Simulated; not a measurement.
# Ir2P, a composed functional: a self-consistent calculation at fixed positions

Program: an electronic-structure code (development build), plane waves with its own PAW datasets. The cell is a known structure type with other elements put in, at an estimated volume. It was generated, and needn't be a real material.

## Input

Lengths are in Å, energies in eV and positions fractional. Keys for the starting density, mixing and convergence are left out.

```yaml
crystal:
  lattice:
    - [0.0, 2.76173, 2.76173]
    - [2.76173, 0.0, 2.76173]
    - [2.76173, 2.76173, 0.0]
  atoms:
    - { symbol: Ir, position: [0.25, 0.25, 0.25] }
    - { symbol: Ir, position: [0.75, 0.75, 0.75] }
    - { symbol: P, position: [0.0, 0.0, 0.0] }
kpoints:
  mp_grid: { grid: [3, 3, 3], shift: [0, 0, 0] }
magnetization:
  spin_polarized: false
scf:
  occupations: { method: fermi_dirac }
hamiltonian:
  pseudopotentials: { kind: paw }
  xc:
    exchange: pbe
    correlation: pbe
    exx: { coeff: 0.25, omega: 0.202 }
basis:
  ecutwfc: 420
```

## Result

The hybrid ran on the mesh above. Its free energy and density were then corrected to a 6×6×6 mesh, by adding the change that a PBE run showed between the two meshes.

- Free energy: -24631.7723 eV per cell, -8210.5908 eV per atom (its zero depends on the PAW datasets)
- Valence electrons: 39
- k-points at the start of the run: 4
- Spin: not polarised

Electrons near each atom are the smooth valence density's integral over a sphere (radii in Å: Ir 1.40, P 1.39). The spheres may overlap, only waves up to 11 Å⁻¹ are summed, and the values aren't ionic charges.

| Atom | Electrons |
|---|---|
| Ir 1 | 16.42 |
| Ir 2 | 16.42 |
| P 3 | 5.78 |

Long-wave Fourier components of the smooth valence density, as its integral over the cell times exp(-iG·r), in electrons:

| h k l | d, Å | Re | Im |
|---|---|---|---|
| 0 0 1 | 3.189 | 1.93 | 0.00 |
| 0 1 0 | 3.189 | 1.93 | 0.00 |
| 1 0 0 | 3.189 | 1.93 | 0.00 |
| 1 1 1 | 3.189 | 1.93 | 0.00 |
| 0 1 1 | 2.762 | -16.9 | 0.00 |
| 1 0 1 | 2.762 | -16.9 | 0.00 |
| 1 1 0 | 2.762 | -16.9 | 0.00 |
| 0 1 -1 | 1.953 | 11.1 | 0.00 |
| 1 0 -1 | 1.953 | 11.1 | 0.00 |
| 1 1 2 | 1.953 | 11.1 | 0.00 |
| 1 2 1 | 1.953 | 11.1 | 0.00 |
| 1 -1 0 | 1.953 | 11.1 | 0.00 |
| 2 1 1 | 1.953 | 11.1 | 0.00 |
| 0 1 2 | 1.665 | -0.20 | 0.00 |

This state isn't known to be the ground state.
